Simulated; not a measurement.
# Si2Pt2Th, r2SCAN: a self-consistent calculation at fixed positions

Program: an electronic-structure code (development build), plane waves with its own PAW datasets. The cell matches entry 1538199 of the Crystallography Open Database, at 1.011 times its volume per atom.

## Input

Lengths are in Å, energies in eV and positions fractional. Keys for the starting density, mixing and convergence are left out.

```yaml
crystal:
  lattice:
    - [-2.13506018, 2.13506018, 4.90946931]
    - [2.13506018, -2.13506018, 4.90946931]
    - [2.13506018, 2.13506018, -4.90946931]
  atoms:
    - { symbol: Si, position: [0.375, 0.375, 0.0] }
    - { symbol: Si, position: [0.625, 0.625, 0.0] }
    - { symbol: Pt, position: [0.75, 0.25, 0.5] }
    - { symbol: Pt, position: [0.25, 0.75, 0.5] }
    - { symbol: Th, position: [0.0, 0.0, 0.0] }
kpoints:
  mp_grid: { grid: [5, 5, 6], shift: [0.0, 0.0, 0.5] }
magnetization:
  spin_polarized: false
scf:
  occupations: { method: fermi_dirac, width: 0.0919 }
  lower_state_search: "off"
hamiltonian:
  pseudopotentials: { kind: paw }
  xc: r2scan
basis:
  ecutwfc: 500
```

## Result

- Free energy: -39601.6493 eV per cell, -7920.3299 eV per atom (its zero depends on the PAW datasets)
- Energy extrapolated to zero smearing: -39601.6175 eV per cell
- Valence electrons: 56
- k-points at the start of the run: 45
- Spin: not polarised

Electrons near each atom are the smooth valence density's integral over a sphere (radii in Å: Si 1.40, Pt 1.40, Th 1.40). The spheres may overlap, only waves up to 11 Å⁻¹ are summed, and the values aren't ionic charges.

| Atom | Electrons |
|---|---|
| Si 1 | 3.80 |
| Si 2 | 3.80 |
| Pt 3 | 17.31 |
| Pt 4 | 17.31 |
| Th 5 | 8.48 |

Long-wave Fourier components of the smooth valence density, as its integral over the cell times exp(-iG·r), in electrons:

| h k l | d, Å | Re | Im |
|---|---|---|---|
| 1 1 -1 | 4.910 | -22.0 | 0.00 |
| 0 1 0 | 3.916 | 3.16 | 0.00 |
| 0 1 -1 | 3.916 | 3.17 | 0.00 |
| 1 0 0 | 3.916 | 3.16 | 0.00 |
| 1 0 -1 | 3.916 | 3.17 | 0.00 |
| 0 0 1 | 3.019 | -16.0 | 0.00 |
| 1 -1 0 | 3.019 | -16.0 | 0.00 |
| 1 2 -2 | 2.598 | 3.51 | 0.00 |
| 1 2 -1 | 2.598 | 3.51 | 0.00 |
| 2 1 -2 | 2.598 | 3.51 | 0.00 |
| 2 1 -1 | 2.598 | 3.51 | 0.00 |
| 0 2 -1 | 2.572 | 21.1 | 0.00 |
| 1 1 0 | 2.572 | 21.1 | 0.00 |
| 1 1 -2 | 2.572 | 21.1 | 0.00 |

This state isn't known to be the ground state.
